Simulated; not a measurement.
# Rh5CaAs4, r2SCAN: a self-consistent calculation at fixed positions

Program: an electronic-structure code (development build), plane waves with its own PAW datasets. The cell is a crystal's, with a point defect. It was generated, and needn't be a real material.

## Input

Lengths are in Å, energies in eV and positions fractional. Keys for the starting density, mixing and convergence are left out.

```yaml
crystal:
  lattice:
    - [7.026783, 0.053682, -0.003435]
    - [-3.466902, 6.031574, -0.030371]
    - [-0.001791, -0.019322, 3.689068]
  atoms:
    - { symbol: Rh, position: [0.524105, 0.4536, 0.001696] }
    - { symbol: Rh, position: [0.545002, 0.073371, 0.98909] }
    - { symbol: Ca, position: [0.991197, 0.988711, 0.004469] }
    - { symbol: As, position: [0.801081, 0.178208, 0.503585] }
    - { symbol: As, position: [0.365273, 0.185188, 0.488672] }
    - { symbol: As, position: [0.81552, 0.624354, 0.484498] }
    - { symbol: As, position: [0.330956, 0.662641, 0.999384] }
    - { symbol: Rh, position: [0.200737, 0.796074, 0.492441] }
    - { symbol: Rh, position: [0.588561, 0.802905, 0.494602] }
    - { symbol: Rh, position: [0.198715, 0.395383, 0.507383] }
kpoints:
  mp_grid: { grid: [3, 3, 5], shift: [0.5, 0.5, 0.5] }
magnetization:
  spin_polarized: false
scf:
  occupations: { method: fermi_dirac, width: 0.0109 }
  lower_state_search: "off"
hamiltonian:
  pseudopotentials: { kind: paw }
  xc: r2scan
basis:
  ecutwfc: 500
```

## Result

- Free energy: -53362.1773 eV per cell, -5336.2177 eV per atom (its zero depends on the PAW datasets)
- Energy extrapolated to zero smearing: -53362.1763 eV per cell
- Valence electrons: 155
- k-points at the start of the run: 23
- Spin: not polarised

Electrons near each atom are the smooth valence density's integral over a sphere (radii in Å: Rh 1.40, Ca 1.40, As 1.40). The spheres may overlap, only waves up to 11 Å⁻¹ are summed, and the values aren't ionic charges.

| Atom | Electrons |
|---|---|
| Rh 1 | 16.58 |
| Rh 2 | 16.62 |
| Ca 3 | 8.64 |
| As 4 | 14.55 |
| As 5 | 14.76 |
| As 6 | 14.35 |
| As 7 | 14.87 |
| Rh 8 | 16.70 |
| Rh 9 | 16.78 |
| Rh 10 | 16.70 |

Long-wave Fourier components of the smooth valence density, as its integral over the cell times exp(-iG·r), in electrons:

| h k l | d, Å | Re | Im |
|---|---|---|---|
| 1 0 0 | 6.119 | -30.2 | -10.5 |
| 0 1 0 | 6.058 | -0.67 | 5.51 |
| 1 -1 0 | 6.038 | -2.63 | 7.53 |
| 0 0 1 | 3.689 | -28.4 | -1.51 |
| 1 1 0 | 3.525 | 3.19 | 11.3 |
| 2 -1 0 | 3.513 | 4.01 | 2.01 |
| 1 -2 0 | 3.478 | -18.1 | 3.35 |
| 1 0 -1 | 3.168 | -19.2 | 0.23 |
| 0 1 -1 | 3.166 | -1.44 | -2.30 |
| 1 -1 1 | 3.154 | -0.04 | -2.62 |
| 1 0 1 | 3.151 | -18.8 | -0.42 |
| 1 -1 -1 | 3.142 | 4.24 | 0.14 |
| 0 1 1 | 3.136 | 2.00 | -1.36 |
| 2 0 0 | 3.059 | -9.22 | 1.04 |

This state isn't known to be the ground state.
